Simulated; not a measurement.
# BiHo, a composed functional: a self-consistent calculation at fixed positions

Program: an electronic-structure code (development build), plane waves with its own PAW datasets. The cell is a known structure type with other elements put in, at an estimated volume. It was generated, and needn't be a real material.

## Input

Lengths are in Å, energies in eV and positions fractional. Keys for the starting density, mixing and convergence are left out.

```yaml
crystal:
  lattice:
    - [0.0, 3.130868, 3.130868]
    - [3.130868, 0.0, 3.130868]
    - [3.130868, 3.130868, 0.0]
  atoms:
    - { symbol: Bi, position: [0.0, 0.0, 0.0] }
    - { symbol: Ho, position: [0.5, 0.5, 0.5] }
kpoints:
  mp_grid: { grid: [3, 3, 3], shift: [0, 0, 0] }
magnetization:
  spin_polarized: false
scf:
  occupations: { method: cold, width: 0.0121 }
hamiltonian:
  pseudopotentials: { kind: paw }
  xc:
    exchange: hjs_pbesol
    correlation: pbesol
    exx: { coeff: 0.174, omega: 0.225 }
basis:
  ecutwfc: 420
```

## Result

The hybrid ran on the mesh above. Its free energy and density were then corrected to a 5×5×5 mesh, by adding the change that a PBEsol run showed between the two meshes.

- Free energy: -23497.7392 eV per cell, -11748.8696 eV per atom (its zero depends on the PAW datasets)
- Valence electrons: 36
- Spin: not polarised

Electrons near each atom are the smooth valence density's integral over a sphere (radii in Å: Bi 1.40, Ho 1.40). The spheres may overlap, only waves up to 11 Å⁻¹ are summed, and the values aren't ionic charges.

| Atom | Electrons |
|---|---|
| Bi 1 | 13.13 |
| Ho 2 | 18.83 |

Long-wave Fourier components of the smooth valence density, as its integral over the cell times exp(-iG·r), in electrons:

| h k l | d, Å | Re | Im |
|---|---|---|---|
| 0 0 1 | 3.615 | -5.54 | 0.00 |
| 0 1 0 | 3.615 | -5.54 | 0.00 |
| 1 0 0 | 3.615 | -5.54 | 0.00 |
| 1 1 1 | 3.615 | -5.54 | 0.00 |
| 0 1 1 | 3.131 | 22.1 | 0.00 |
| 1 0 1 | 3.131 | 22.2 | 0.00 |
| 1 1 0 | 3.131 | 22.2 | 0.00 |
| 1 2 1 | 2.214 | 15.7 | 0.00 |
| 2 1 1 | 2.214 | 15.7 | 0.00 |
| 0 1 -1 | 2.214 | 15.7 | 0.00 |
| 1 0 -1 | 2.214 | 15.7 | 0.00 |
| 1 1 2 | 2.214 | 15.7 | 0.00 |
| 1 -1 0 | 2.214 | 15.7 | 0.00 |
| 0 1 2 | 1.888 | -4.95 | 0.00 |

This state isn't known to be the ground state.
